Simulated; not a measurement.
# Rb2Na2S2, PBE: a self-consistent calculation at fixed positions

Program: an electronic-structure code (development build), plane waves with its own PAW datasets. The cell is strained, with displaced atoms. It was generated, and needn't be a real material.

## Input

Lengths are in Å, energies in eV and positions fractional. Keys for the starting density, mixing and convergence are left out.

```yaml
crystal:
  lattice:
    - [4.70262, -0.089047, -0.068371]
    - [-0.089047, 4.618183, 0.010197]
    - [-0.110055, 0.016415, 7.53498]
  atoms:
    - { symbol: Rb, position: [0.997293, 0.484666, 0.654423] }
    - { symbol: Rb, position: [0.496861, 0.000772, 0.349509] }
    - { symbol: Na, position: [0.992356, 0.993194, 0.001693] }
    - { symbol: Na, position: [0.499769, 0.500551, 0.001587] }
    - { symbol: S, position: [0.999616, 0.515315, 0.210604] }
    - { symbol: S, position: [0.502789, 0.996237, 0.804211] }
kpoints:
  mp_grid: { grid: [4, 4, 3], shift: [0.5, 0.5, 0.0] }
magnetization:
  spin_polarized: false
scf:
  occupations: { method: fermi_dirac }
  lower_state_search: "off"
hamiltonian:
  pseudopotentials: { kind: paw }
  xc: pbe
basis:
  ecutwfc: 420
```

## Result

- Free energy: -11318.0040 eV per cell, -1886.3340 eV per atom (its zero depends on the PAW datasets)
- Energy extrapolated to zero smearing: -11318.0040 eV per cell
- Valence electrons: 48
- k-points at the start of the run: 24
- Spin: not polarised

Electrons near each atom are the smooth valence density's integral over a sphere (radii in Å: Rb 1.40, Na 1.40, S 1.32). The spheres may overlap, only waves up to 11 Å⁻¹ are summed, and the values aren't ionic charges.

| Atom | Electrons |
|---|---|
| Rb 1 | 7.47 |
| Rb 2 | 7.47 |
| Na 3 | 8.37 |
| Na 4 | 8.37 |
| S 5 | 5.29 |
| S 6 | 5.30 |

Long-wave Fourier components of the smooth valence density, as the integral over the cell of the density times exp(-iG·r), in electrons:

| h k l | d, Å | Re | Im |
|---|---|---|---|
| 0 0 1 | 7.532 | 11.2 | -0.22 |
| 1 0 0 | 4.699 | -0.01 | 0.44 |
| 0 1 0 | 4.616 | 0.04 | 0.28 |
| 1 0 -1 | 4.040 | -0.04 | -0.99 |
| 0 1 1 | 3.942 | 0.93 | -0.64 |
| 1 0 1 | 3.936 | -0.47 | 1.79 |
| 0 1 -1 | 3.929 | -0.48 | 2.21 |
| 0 0 2 | 3.766 | 4.51 | 0.38 |
| 1 -1 0 | 3.357 | -2.11 | 0.14 |
| 1 1 0 | 3.232 | -1.51 | 0.30 |
| 1 -1 -1 | 3.093 | 17.6 | 0.04 |
| 1 -1 1 | 3.040 | 16.0 | -0.22 |
| 1 1 -1 | 2.989 | 16.0 | 1.07 |
| 1 0 -2 | 2.981 | -0.60 | 11.0 |

This state isn't known to be the ground state.
